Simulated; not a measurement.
# FeCl, r2SCAN with spin-orbit coupling: a self-consistent calculation at fixed positions

Program: an electronic-structure code (development build), plane waves with its own PAW datasets. The cell is a known structure type with other elements put in, at an estimated volume. It was generated, and needn't be a real material.

## Input

Lengths are in Å, energies in eV and positions fractional. Keys for the starting density, mixing and convergence are left out.

```yaml
crystal:
  lattice:
    - [0.0, 2.683169, 2.683169]
    - [2.683169, 0.0, 2.683169]
    - [2.683169, 2.683169, 0.0]
  atoms:
    - { symbol: Fe, position: [0.0, 0.0, 0.0], spin: 4, spin_axis: [-0.54311, 0.4307, -0.72078] }
    - { symbol: Cl, position: [0.25, 0.25, 0.25] }
kpoints:
  mp_grid: { grid: [6, 6, 6], shift: [0.0, 0.0, 0.0] }
magnetization:
  noncollinear: true
  spin_orbit: true
scf:
  occupations: { method: methfessel_paxton, width: 0.2099 }
hamiltonian:
  pseudopotentials: { kind: paw_fr }
  xc: r2scan
basis:
  ecutwfc: 500
```

## Result

- Free energy: -5567.9623 eV per cell, -2783.9811 eV per atom (its zero depends on the PAW datasets)
- Energy extrapolated to zero smearing: -5567.9651 eV per cell
- Valence electrons: 23
- k-points at the start of the run: 216
- Spin: spinor wavefunctions
- Total spin moment of the cell: about (-1.6, 1.3, -2.2) μB

Electrons near each atom are the smooth valence density's integral over a sphere (radii in Å: Fe 1.40, Cl 1.28). The spheres may overlap, only waves up to 11 Å⁻¹ are summed, and the values aren't ionic charges. The spin moments are the program's own, under a smooth weight round each atom that overlaps its neighbours', so an atom can show some of a neighbour's spin and they needn't add up to the total.

| Atom | Electrons | Spin moment (x, y, z), μB |
|---|---|---|
| Fe 1 | 15.54 | -1.45, 1.15, -1.93 |
| Cl 2 | 6.44 | -0.09, 0.07, -0.12 |

Long-wave Fourier components of the smooth valence density, as its integral over the cell times exp(-iG·r), in electrons:

| h k l | d, Å | Re | Im |
|---|---|---|---|
| 1 1 1 | 3.098 | 11.7 | 3.66 |
| 0 0 1 | 3.098 | 11.7 | -3.66 |
| 0 1 0 | 3.098 | 11.7 | -3.66 |
| 1 0 0 | 3.098 | 11.7 | -3.66 |
| 0 1 1 | 2.683 | 7.87 | 0.00 |
| 1 0 1 | 2.683 | 7.87 | 0.00 |
| 1 1 0 | 2.683 | 7.87 | 0.00 |
| 0 1 -1 | 1.897 | 9.22 | 0.00 |
| 1 0 -1 | 1.897 | 9.22 | -0.03 |
| 1 1 2 | 1.897 | 9.22 | -0.03 |
| 1 2 1 | 1.897 | 9.22 | 0.00 |
| 1 -1 0 | 1.897 | 9.22 | 0.00 |
| 2 1 1 | 1.897 | 9.22 | 0.03 |
| 0 2 1 | 1.618 | 6.73 | 0.44 |

This state isn't known to be the ground state.
